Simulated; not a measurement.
# BaF3, BLYP: a self-consistent calculation at fixed positions

Program: an electronic-structure code (development build), plane waves with its own PAW datasets. The system is an isolated atom, molecule or cluster in a periodic box.

## Input

Lengths are in Å, energies in eV and positions fractional. Keys for the starting density, mixing and convergence are left out.

```yaml
crystal:
  lattice:
    - [11.843618, 0.0, 0.0]
    - [0.0, 12.265721, 0.0]
    - [0.0, 0.0, 11.489162]
  atoms:
    - { symbol: Ba, position: [0.547151382, 0.493074039, 0.521596605] }
    - { symbol: F, position: [0.356752744, 0.588934066, 0.632240961] }
    - { symbol: F, position: [0.643247256, 0.655524279, 0.397050472] }
    - { symbol: F, position: [0.463167788, 0.344475721, 0.367759039] }
kpoints:
  mp_grid: { grid: [1, 1, 1], shift: [0.0, 0.0, 0.0] }
magnetization:
  spin_polarized: false
scf:
  occupations: { method: fermi_dirac }
  lower_state_search: "off"
hamiltonian:
  pseudopotentials: { kind: paw }
  xc: blyp
total_charge: -1
basis:
  ecutwfc: 420
```

## Result

- Free energy: -8406.4485 eV per cell, -2101.6121 eV per atom (its zero depends on the PAW datasets)
- Energy extrapolated to zero smearing: -8406.4485 eV per cell
- Valence electrons: 32
- k-points at the start of the run: 1
- Spin: not polarised

Electrons near each atom are the smooth valence density's integral over a sphere (radii in Å: Ba 1.40, F 0.96). The spheres may overlap, only waves up to 11 Å⁻¹ are summed, and the values aren't ionic charges.

| Atom | Electrons |
|---|---|
| Ba 1 | 7.26 |
| F 2 | 6.60 |
| F 3 | 6.61 |
| F 4 | 6.60 |

Long-wave Fourier components of the smooth valence density, as its integral over the cell times exp(-iG·r), in electrons:

| h k l | d, Å | Re | Im |
|---|---|---|---|
| 0 1 0 | 12.266 | -23.1 | 3.66 |
| 1 0 0 | 11.844 | -24.6 | 0.65 |
| 0 0 1 | 11.489 | -24.3 | -3.43 |
| 1 1 0 | 8.520 | 14.8 | 0.43 |
| 1 -1 0 | 8.520 | 20.9 | 0.32 |
| 0 1 1 | 8.385 | 14.2 | -3.21 |
| 0 1 -1 | 8.385 | 21.6 | -2.91 |
| 1 0 1 | 8.246 | 25.1 | 1.85 |
| 1 0 -1 | 8.246 | 12.6 | -5.46 |
| 1 1 1 | 6.844 | -12.2 | 6.52 |
| 1 1 -1 | 6.844 | -10.8 | -4.32 |
| 1 -1 1 | 6.844 | -25.0 | -6.24 |
| 1 -1 -1 | 6.844 | -8.33 | 7.14 |
| 0 2 0 | 6.133 | 4.71 | -5.78 |

This state isn't known to be the ground state.
